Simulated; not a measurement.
# Sb2Ba, PBE: a self-consistent calculation at fixed positions

Program: an electronic-structure code (development build), plane waves with its own PAW datasets. The cell is a known structure type with other elements put in, at an estimated volume. It was generated, and needn't be a real material.

## Input

Lengths are in Å, energies in eV and positions fractional. Keys for the starting density, mixing and convergence are left out.

```yaml
crystal:
  lattice:
    - [2.258812, 3.912371, 0.0]
    - [-2.258812, 3.912371, 0.0]
    - [0.0, 0.0, 5.949823]
  atoms:
    - { symbol: Sb, position: [0.3333, 0.3334, 0.432] }
    - { symbol: Sb, position: [0.6667, 0.6666, 0.568] }
    - { symbol: Ba, position: [0.0, 0.0, 0.0] }
kpoints:
  mp_grid: { grid: [5, 5, 3], shift: [0.0, 0.0, 0.5] }
magnetization:
  spin_polarized: false
scf:
  occupations: { method: fermi_dirac, width: 0.1084 }
  lower_state_search: "off"
hamiltonian:
  pseudopotentials: { kind: paw }
  xc: pbe
basis:
  ecutwfc: 420
```

## Result

- Free energy: -18918.9762 eV per cell, -6306.3254 eV per atom (its zero depends on the PAW datasets)
- Energy extrapolated to zero smearing: -18918.9086 eV per cell
- Valence electrons: 40
- k-points at the start of the run: 24
- Spin: not polarised

Electrons near each atom are the smooth valence density's integral over a sphere (radii in Å: Sb 1.40, Ba 1.40). The spheres may overlap, only waves up to 11 Å⁻¹ are summed, and the values aren't ionic charges.

| Atom | Electrons |
|---|---|
| Sb 1 | 13.26 |
| Sb 2 | 13.26 |
| Ba 3 | 7.36 |

Long-wave Fourier components of the smooth valence density, as the integral over the cell of the density times exp(-iG·r), in electrons:

| h k l | d, Å | Re | Im |
|---|---|---|---|
| 0 0 1 | 5.950 | -16.2 | 0.00 |
| 0 1 0 | 3.912 | -5.75 | 0.00 |
| 1 0 0 | 3.912 | -5.74 | 0.00 |
| 1 1 0 | 3.912 | -5.74 | 0.00 |
| 0 1 1 | 3.269 | 5.71 | 0.00 |
| 0 1 -1 | 3.269 | 19.4 | 0.00 |
| 1 0 1 | 3.269 | 5.70 | 0.00 |
| 1 0 -1 | 3.269 | 19.4 | 0.00 |
| 1 1 1 | 3.269 | 19.4 | 0.00 |
| 1 1 -1 | 3.269 | 5.70 | 0.00 |
| 0 0 2 | 2.975 | 14.8 | 0.00 |
| 0 1 2 | 2.368 | 6.51 | 0.00 |
| 0 1 -2 | 2.368 | -11.8 | 0.00 |
| 1 0 2 | 2.368 | 6.52 | 0.00 |

This state isn't known to be the ground state.
